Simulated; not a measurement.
# F6CuSb, a composed functional: a self-consistent calculation at fixed positions

Program: an electronic-structure code (development build), plane waves with its own PAW datasets. The cell is a known structure type with other elements put in, at an estimated volume. It was generated, and needn't be a real material.

## Input

Lengths are in Å, energies in eV and positions fractional. Keys for the starting density, mixing and convergence are left out.

```yaml
crystal:
  lattice:
    - [2.566633, 4.445538, 0.0]
    - [-2.566633, 4.445538, 0.0]
    - [-2.566633, 1.481843, 4.609603]
  atoms:
    - { symbol: F, position: [0.421, 0.56, 0.249] }
    - { symbol: F, position: [0.019, 0.172, 0.249] }
    - { symbol: F, position: [0.809, 0.77, 0.249] }
    - { symbol: F, position: [0.579, 0.44, 0.751] }
    - { symbol: F, position: [0.981, 0.828, 0.751] }
    - { symbol: F, position: [0.191, 0.23, 0.751] }
    - { symbol: Cu, position: [0.5, 0.0, 0.5] }
    - { symbol: Sb, position: [0.0, 0.0, 0.0] }
kpoints:
  mp_grid: { grid: [4, 5, 4], shift: [0.0, 0.0, 0.0] }
magnetization:
  spin_polarized: false
scf:
  occupations: { method: cold, width: 0.0716 }
  lower_state_search: "off"
hamiltonian:
  pseudopotentials: { kind: paw }
  xc: { exchange: { rpw86: 0.62, pbe: 0.38 }, correlation: lda }
basis:
  ecutwfc: 420
```

## Result

- Free energy: -18178.5793 eV per cell, -2272.3224 eV per atom (its zero depends on the PAW datasets)
- Energy extrapolated to zero smearing: -18178.5798 eV per cell
- Valence electrons: 76
- k-points at the start of the run: 42
- Spin: not polarised

Electrons near each atom are the smooth valence density's integral over a sphere (radii in Å: F 0.96, Cu 1.40, Sb 1.40). The spheres may overlap, only waves up to 11 Å⁻¹ are summed, and the values aren't ionic charges.

| Atom | Electrons |
|---|---|
| F 1 | 6.71 |
| F 2 | 6.71 |
| F 3 | 6.71 |
| F 4 | 6.71 |
| F 5 | 6.71 |
| F 6 | 6.71 |
| Cu 7 | 17.91 |
| Sb 8 | 13.70 |

Long-wave Fourier components of the smooth valence density, as its integral over the cell times exp(-iG·r), in electrons:

| h k l | d, Å | Re | Im |
|---|---|---|---|
| 0 0 1 | 4.610 | -5.24 | 0.00 |
| 0 1 1 | 4.232 | 0.30 | 0.00 |
| 1 0 0 | 4.232 | 0.30 | 0.00 |
| 1 1 0 | 4.232 | 0.30 | 0.00 |
| 0 1 0 | 3.739 | 21.7 | 0.00 |
| 1 0 -1 | 3.739 | 21.7 | 0.00 |
| 1 1 1 | 3.739 | 21.7 | 0.00 |
| 0 1 2 | 2.729 | 25.5 | 0.00 |
| 1 0 1 | 2.729 | 25.5 | 0.00 |
| 1 1 -1 | 2.729 | 25.5 | 0.00 |
| 1 2 1 | 2.567 | 8.00 | 0.00 |
| 1 -1 -1 | 2.567 | 8.00 | 0.00 |
| 2 1 0 | 2.567 | 8.00 | 0.00 |
| 0 1 -1 | 2.348 | -10.4 | 0.00 |

This state isn't known to be the ground state.
